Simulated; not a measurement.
# Ni8Si2Y2, a composed functional +U: a self-consistent calculation at fixed positions

Program: an electronic-structure code (development build), plane waves with its own PAW datasets. The cell is a known structure type with other elements put in, then strained and with its atoms displaced. It was generated, and needn't be a real material.

## Input

Lengths are in Å, energies in eV and positions fractional. Keys for the starting density, mixing and convergence are left out.

```yaml
crystal:
  lattice:
    - [2.371799, 3.979174, 0.054549]
    - [-2.383382, 3.985861, -0.058494]
    - [0.174477, -0.003515, 7.2555]
  atoms:
    - { symbol: Ni, position: [0.33057, 0.354146, 0.005257] }
    - { symbol: Ni, position: [0.65327, 0.652529, 0.000378] }
    - { symbol: Si, position: [0.3447, 0.337689, 0.507623] }
    - { symbol: Si, position: [0.655585, 0.674476, 0.515434] }
    - { symbol: "Y", position: [0.029058, 0.980326, 0.985023] }
    - { symbol: Ni, position: [0.525786, 0.475332, 0.292051] }
    - { symbol: Ni, position: [0.50299, 0.016512, 0.265679] }
    - { symbol: Ni, position: [0.010369, 0.486157, 0.298583] }
    - { symbol: Ni, position: [0.972027, 0.518137, 0.699743] }
    - { symbol: Ni, position: [0.52549, 0.963937, 0.716431] }
    - { symbol: Ni, position: [0.522271, 0.496224, 0.721419] }
    - { symbol: "Y", position: [0.985663, 0.008174, 0.513832] }
kpoints:
  mp_grid: { grid: [5, 5, 3], shift: [0.0, 0.5, 0.5] }
magnetization:
  spin_polarized: false
scf:
  occupations: { method: fermi_dirac }
  lower_state_search: "off"
hamiltonian:
  pseudopotentials: { kind: paw }
  xc: { exchange: { rpbe: 0.37, pbe: 0.63 }, correlation: pbe }
  hubbard: { projectors: atomic, sites: [{ species: Ni, l: d, u_eff: 5.71 }] }
basis:
  ecutwfc: 420
```

## Result

- Free energy: -55690.1485 eV per cell, -4640.8457 eV per atom (its zero depends on the PAW datasets)
- Energy extrapolated to zero smearing: -55690.0614 eV per cell
- Valence electrons: 174
- k-points at the start of the run: 38
- Spin: not polarised

Electrons near each atom are the smooth valence density's integral over a sphere (radii in Å: Ni 1.38, Si 1.40, Y 1.40). The spheres may overlap, only waves up to 11 Å⁻¹ are summed, and the values aren't ionic charges.

| Atom | Electrons |
|---|---|
| Ni 1 | 18.00 |
| Ni 2 | 18.07 |
| Si 3 | 5.57 |
| Si 4 | 6.58 |
| Y 5 | 9.06 |
| Ni 6 | 18.80 |
| Ni 7 | 18.46 |
| Ni 8 | 18.63 |
| Ni 9 | 19.13 |
| Ni 10 | 19.04 |
| Ni 11 | 19.09 |
| Y 12 | 9.44 |

Eigenvalues of the Hubbard occupation matrices (for one spin):

- Ni 1 3d: 0.91 0.91 0.94 0.94 0.95
- Ni 2 3d: 0.91 0.91 0.94 0.94 0.94
- Ni 6 3d: 0.92 0.92 0.93 0.93 0.95
- Ni 7 3d: 0.92 0.92 0.93 0.94 0.95
- Ni 8 3d: 0.92 0.92 0.93 0.94 0.95
- Ni 9 3d: 0.92 0.93 0.93 0.94 0.95
- Ni 10 3d: 0.92 0.92 0.93 0.94 0.95
- Ni 11 3d: 0.92 0.92 0.93 0.94 0.95

Long-wave Fourier components of the smooth valence density, as its integral over the cell times exp(-iG·r), in electrons:

| h k l | d, Å | Re | Im |
|---|---|---|---|
| 0 0 1 | 7.249 | 4.47 | 1.53 |
| 0 1 0 | 4.085 | -37.2 | 0.51 |
| 1 0 0 | 4.075 | -35.1 | 7.64 |
| 1 1 0 | 3.982 | -29.8 | -2.71 |
| 0 0 2 | 3.625 | -33.1 | -2.66 |
| 0 1 -1 | 3.624 | 5.06 | 0.97 |
| 1 0 1 | 3.616 | -17.5 | -3.45 |
| 0 1 1 | 3.498 | -14.8 | 1.79 |
| 1 0 -1 | 3.492 | -6.34 | -5.62 |
| 1 1 -1 | 3.492 | -7.84 | -1.90 |
| 1 1 1 | 3.489 | 2.89 | 1.38 |
| 0 1 -2 | 2.769 | 9.96 | 4.79 |
| 1 0 2 | 2.765 | 23.3 | -6.64 |
| 1 1 -2 | 2.682 | 21.7 | -4.32 |

This state isn't known to be the ground state.
